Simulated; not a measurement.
# Rb3Cl6Sc, r2SCAN: a self-consistent calculation at fixed positions

Program: an electronic-structure code (development build), plane waves with its own PAW datasets. The cell is a slab in vacuum. It was generated, and needn't be a real material.

## Input

Lengths are in Å, energies in eV and positions fractional. Keys for the starting density, mixing and convergence are left out.

```yaml
crystal:
  lattice:
    - [7.356976, 0.0, 0.0]
    - [3.770094, -6.351228, 0.0]
    - [0.0, 0.0, 21.53573686]
  atoms:
    - { symbol: Rb, position: [0.465483, 0.572602, 0.60474458] }
    - { symbol: Rb, position: [0.817878, 0.898869, 0.46772235] }
    - { symbol: Rb, position: [0.518864, 0.547826, 0.39469279] }
    - { symbol: Cl, position: [0.335075, 0.89817, 0.46038605] }
    - { symbol: Cl, position: [0.042636, 0.03505, 0.59623624] }
    - { symbol: Cl, position: [0.058576, 0.50391, 0.59314241] }
    - { symbol: Cl, position: [0.32358, 0.355588, 0.46636454] }
    - { symbol: Cl, position: [0.882424, 0.37059, 0.46959134] }
    - { symbol: Cl, position: [0.47565, 0.038256, 0.60530721] }
    - { symbol: Sc, position: [0.197561, 0.179413, 0.54849516] }
kpoints:
  mp_grid: { grid: [3, 3, 1], shift: [0.5, 0.5, 0.0] }
magnetization:
  spin_polarized: false
scf:
  occupations: { method: fermi_dirac }
  lower_state_search: "off"
hamiltonian:
  pseudopotentials: { kind: paw }
  xc: r2scan
efield:
  axis: 3
  dipole_correction: true
basis:
  ecutwfc: 500
```

## Result

- Free energy: -18496.2380 eV per cell, -1849.6238 eV per atom (its zero depends on the PAW datasets)
- Energy extrapolated to zero smearing: -18496.2380 eV per cell
- Valence electrons: 80
- k-points at the start of the run: 5
- Spin: not polarised

Electrons near each atom are the smooth valence density's integral over a sphere (radii in Å: Rb 1.40, Cl 1.28, Sc 1.40). The spheres may overlap, only waves up to 11 Å⁻¹ are summed, and the values aren't ionic charges.

| Atom | Electrons |
|---|---|
| Rb 1 | 7.44 |
| Rb 2 | 7.43 |
| Rb 3 | 7.56 |
| Cl 4 | 6.30 |
| Cl 5 | 6.35 |
| Cl 6 | 6.31 |
| Cl 7 | 6.27 |
| Cl 8 | 6.27 |
| Cl 9 | 6.36 |
| Sc 10 | 10.11 |

Long-wave Fourier components of the smooth valence density, as its integral over the cell times exp(-iG·r), in electrons:

| h k l | d, Å | Re | Im |
|---|---|---|---|
| 0 0 1 | 21.536 | -70.2 | 9.10 |
| 0 0 2 | 10.768 | 45.4 | -13.1 |
| 0 0 3 | 7.179 | -16.1 | 9.71 |
| 1 1 0 | 6.406 | -3.17 | -10.9 |
| 0 1 0 | 6.351 | -0.92 | -7.24 |
| 1 0 0 | 6.326 | -3.86 | -14.4 |
| 1 1 1 | 6.140 | 5.23 | 4.58 |
| 1 1 -1 | 6.140 | 3.26 | 14.3 |
| 0 1 1 | 6.092 | 2.98 | 11.7 |
| 0 1 -1 | 6.092 | -3.48 | 2.95 |
| 1 0 1 | 6.070 | 8.06 | 16.5 |
| 1 0 -1 | 6.070 | -4.51 | 9.03 |
| 1 1 2 | 5.505 | -8.83 | 1.99 |
| 1 1 -2 | 5.505 | -4.64 | -13.6 |

This state isn't known to be the ground state.
